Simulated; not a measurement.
# Ta2S4, PBE: a self-consistent calculation at fixed positions

Program: an electronic-structure code (development build), plane waves with its own PAW datasets. The cell is a crystal's, with a point defect. It was generated, and needn't be a real material.

## Input

Lengths are in Å, energies in eV and positions fractional. Keys for the starting density, mixing and convergence are left out.

```yaml
crystal:
  lattice:
    - [3.469698, 0.035567, 0.01057]
    - [-1.704047, 2.883473, -0.007252]
    - [0.038583, -0.008291, 12.499202]
  atoms:
    - { symbol: Ta, position: [0.972991, 0.042417, 0.224459] }
    - { symbol: S, position: [0.994625, 0.019758, 0.753712] }
    - { symbol: S, position: [0.293877, 0.662252, 0.118313] }
    - { symbol: S, position: [0.679927, 0.326429, 0.624487] }
    - { symbol: S, position: [0.315696, 0.680584, 0.374322] }
    - { symbol: Ta, position: [0.667466, 0.366527, 0.887304] }
kpoints:
  mp_grid: { grid: [6, 6, 2], shift: [0.5, 0.5, 0.0] }
magnetization:
  spin_polarized: false
scf:
  occupations: { method: fermi_dirac }
  lower_state_search: "off"
hamiltonian:
  pseudopotentials: { kind: paw }
  xc: pbe
total_charge: -2
basis:
  ecutwfc: 420
```

## Result

- Free energy: -23453.0326 eV per cell, -3908.8388 eV per atom (its zero depends on the PAW datasets)
- Energy extrapolated to zero smearing: -23452.9433 eV per cell
- Valence electrons: 52
- k-points at the start of the run: 36
- Spin: not polarised

Electrons near each atom are the smooth valence density's integral over a sphere (radii in Å: Ta 1.40, S 1.32). The spheres may overlap, only waves up to 11 Å⁻¹ are summed, and the values aren't ionic charges.

| Atom | Electrons |
|---|---|
| Ta 1 | 11.53 |
| S 2 | 5.54 |
| S 3 | 5.83 |
| S 4 | 5.28 |
| S 5 | 5.35 |
| Ta 6 | 11.13 |

Long-wave Fourier components of the smooth valence density, as its integral over the cell times exp(-iG·r), in electrons:

| h k l | d, Å | Re | Im |
|---|---|---|---|
| 0 0 1 | 12.499 | 7.63 | -2.34 |
| 0 0 2 | 6.250 | -13.1 | 2.63 |
| 0 0 3 | 4.166 | -5.99 | 8.68 |
| 0 0 4 | 3.125 | -6.86 | 5.30 |
| 1 0 0 | 3.005 | 3.02 | 4.16 |
| 1 -1 0 | 2.950 | 1.36 | -1.05 |
| 1 0 1 | 2.925 | -7.74 | -2.83 |
| 1 0 -1 | 2.919 | 7.16 | 7.80 |
| 0 1 0 | 2.901 | 0.87 | -4.33 |
| 1 -1 1 | 2.875 | 10.4 | -5.76 |
| 1 -1 -1 | 2.868 | -9.36 | 0.74 |
| 0 1 -1 | 2.827 | -7.35 | 3.16 |
| 0 1 1 | 2.825 | 4.48 | -7.46 |
| 1 0 2 | 2.713 | -10.7 | -4.29 |

This state isn't known to be the ground state.
